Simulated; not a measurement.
# Pb2O7N2F2, PBE: a self-consistent calculation at fixed positions

Program: an electronic-structure code (development build), plane waves with its own PAW datasets. The cell is disordered. It was generated, and needn't be a real material.

## Input

Lengths are in Å, energies in eV and positions fractional. Keys for the starting density, mixing and convergence are left out.

```yaml
crystal:
  lattice:
    - [4.791117, 1.68232, 0.734439]
    - [0.129745, 6.259417, 0.208192]
    - [0.310046, 0.425007, 6.48574]
  atoms:
    - { symbol: Pb, position: [0.91533, 0.312875, 0.753428] }
    - { symbol: Pb, position: [0.956497, 0.575586, 0.192745] }
    - { symbol: O, position: [0.406075, 0.322323, 0.472551] }
    - { symbol: O, position: [0.349834, 0.566079, 0.70964] }
    - { symbol: O, position: [0.321164, 0.122494, 0.242379] }
    - { symbol: O, position: [0.546738, 0.393871, 0.143183] }
    - { symbol: O, position: [0.965428, 0.850631, 0.821872] }
    - { symbol: O, position: [0.641689, 0.958388, 0.437919] }
    - { symbol: "N", position: [0.238203, 0.89824, 0.036043] }
    - { symbol: "N", position: [0.589923, 0.789905, 0.752557] }
    - { symbol: F, position: [0.780467, 0.040693, 0.114871] }
    - { symbol: F, position: [0.885141, 0.177374, 0.370316] }
    - { symbol: O, position: [0.363419, 0.751827, 0.344774] }
kpoints:
  mp_grid: { grid: [4, 3, 3], shift: [0.0, 0.5, 0.0] }
magnetization:
  spin_polarized: false
scf:
  occupations: { method: fermi_dirac }
  lower_state_search: "off"
hamiltonian:
  pseudopotentials: { kind: paw }
  xc: pbe
basis:
  ecutwfc: 420
```

## Result

- Free energy: -30127.8748 eV per cell, -2317.5288 eV per atom (its zero depends on the PAW datasets)
- Energy extrapolated to zero smearing: -30127.6328 eV per cell
- Valence electrons: 94
- k-points at the start of the run: 19
- Spin: not polarised

Electrons near each atom are the smooth valence density's integral over a sphere (radii in Å: Pb 1.40, O 0.95, N 1.02, F 0.96). The spheres may overlap, only waves up to 11 Å⁻¹ are summed, and the values aren't ionic charges.

| Atom | Electrons |
|---|---|
| Pb 1 | 11.64 |
| Pb 2 | 11.66 |
| O 3 | 5.15 |
| O 4 | 5.18 |
| O 5 | 5.11 |
| O 6 | 5.21 |
| O 7 | 5.20 |
| O 8 | 5.11 |
| N 9 | 4.04 |
| N 10 | 4.06 |
| F 11 | 6.49 |
| F 12 | 6.50 |
| O 13 | 5.14 |

Long-wave Fourier components of the smooth valence density, as its integral over the cell times exp(-iG·r), in electrons:

| h k l | d, Å | Re | Im |
|---|---|---|---|
| 0 0 1 | 6.361 | 0.18 | -12.2 |
| 0 1 0 | 5.862 | 0.23 | -4.42 |
| 1 0 0 | 4.719 | 5.18 | 7.29 |
| 1 1 0 | 4.498 | 5.47 | 1.72 |
| 0 1 1 | 4.373 | -2.68 | 0.91 |
| 0 1 -1 | 4.251 | 3.35 | 11.0 |
| 1 0 1 | 4.181 | 8.96 | 6.85 |
| 1 1 1 | 4.076 | 9.30 | 6.29 |
| 1 0 -1 | 3.491 | 9.66 | -1.54 |
| 1 1 -1 | 3.369 | -4.27 | -4.99 |
| 1 -1 0 | 3.184 | -7.50 | 8.90 |
| 0 0 2 | 3.181 | -20.0 | -0.87 |
| 1 2 0 | 2.986 | -2.64 | -2.85 |
| 1 -1 1 | 2.982 | -10.5 | -6.45 |

This state isn't known to be the ground state.
